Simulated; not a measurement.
# Hg2Tl4I4Se2, RPBE: a self-consistent calculation at fixed positions

Program: an electronic-structure code (development build), plane waves with its own PAW datasets. The cell is a known structure type with other elements put in, at an estimated volume. It was generated, and needn't be a real material.

## Input

Lengths are in Å, energies in eV and positions fractional. Keys for the starting density, mixing and convergence are left out.

```yaml
crystal:
  lattice:
    - [0.0, 7.784773, 0.0]
    - [7.213691, -3.892386, 0.0]
    - [0.0, 0.0, -7.402461]
  atoms:
    - { symbol: Hg, position: [0.016, 0.0, 0.082] }
    - { symbol: Hg, position: [0.984, 0.0, 0.582] }
    - { symbol: Tl, position: [0.4968, 0.6722, 0.2339] }
    - { symbol: Tl, position: [0.5032, 0.3278, 0.7339] }
    - { symbol: Tl, position: [0.8246, 0.3278, 0.2339] }
    - { symbol: Tl, position: [0.1754, 0.6722, 0.7339] }
    - { symbol: I, position: [0.4365, 0.3048, 0.323] }
    - { symbol: I, position: [0.5635, 0.6952, 0.823] }
    - { symbol: I, position: [0.1317, 0.6952, 0.323] }
    - { symbol: I, position: [0.8683, 0.3048, 0.823] }
    - { symbol: Se, position: [0.774, 0.0, 0.33] }
    - { symbol: Se, position: [0.226, 0.0, 0.83] }
kpoints:
  mp_grid: { grid: [3, 3, 3], shift: [0.0, 0.5, 0.0] }
magnetization:
  spin_polarized: false
scf:
  occupations: { method: fermi_dirac, width: 0.0111 }
  lower_state_search: "off"
hamiltonian:
  pseudopotentials: { kind: paw }
  xc: rpbe
basis:
  ecutwfc: 420
```

## Result

- Free energy: -114530.5296 eV per cell, -9544.2108 eV per atom (its zero depends on the PAW datasets)
- Energy extrapolated to zero smearing: -114530.5296 eV per cell
- Valence electrons: 192
- k-points at the start of the run: 8
- Spin: not polarised

Electrons near each atom are the smooth valence density's integral over a sphere (radii in Å: Hg 1.40, Tl 1.40, I 1.40, Se 1.40). The spheres may overlap, only waves up to 11 Å⁻¹ are summed, and the values aren't ionic charges.

| Atom | Electrons |
|---|---|
| Hg 1 | 18.55 |
| Hg 2 | 18.55 |
| Tl 3 | 11.39 |
| Tl 4 | 11.39 |
| Tl 5 | 11.39 |
| Tl 6 | 11.39 |
| I 7 | 15.16 |
| I 8 | 15.16 |
| I 9 | 15.16 |
| I 10 | 15.16 |
| Se 11 | 15.16 |
| Se 12 | 15.16 |

Long-wave Fourier components of the smooth valence density, as its integral over the cell times exp(-iG·r), in electrons:

| h k l | d, Å | Re | Im |
|---|---|---|---|
| 0 1 0 | 7.214 | 23.8 | 0.00 |
| 1 0 0 | 6.851 | 20.5 | 0.00 |
| 1 -1 0 | 6.851 | 20.5 | 0.00 |
| 1 0 1 | 5.028 | 11.6 | -0.35 |
| 1 0 -1 | 5.028 | -11.6 | -0.35 |
| 1 -1 1 | 5.028 | 11.6 | -0.35 |
| 1 -1 -1 | 5.028 | -11.6 | -0.35 |
| 1 1 0 | 4.091 | 63.7 | 0.00 |
| 1 -2 0 | 4.091 | 63.7 | 0.00 |
| 2 -1 0 | 3.892 | -54.5 | 0.00 |
| 0 0 2 | 3.701 | -60.1 | 27.0 |
| 0 2 0 | 3.607 | -1.96 | 0.00 |
| 1 1 1 | 3.581 | 31.2 | -36.1 |
| 1 1 -1 | 3.581 | -31.2 | -36.1 |

This state isn't known to be the ground state.
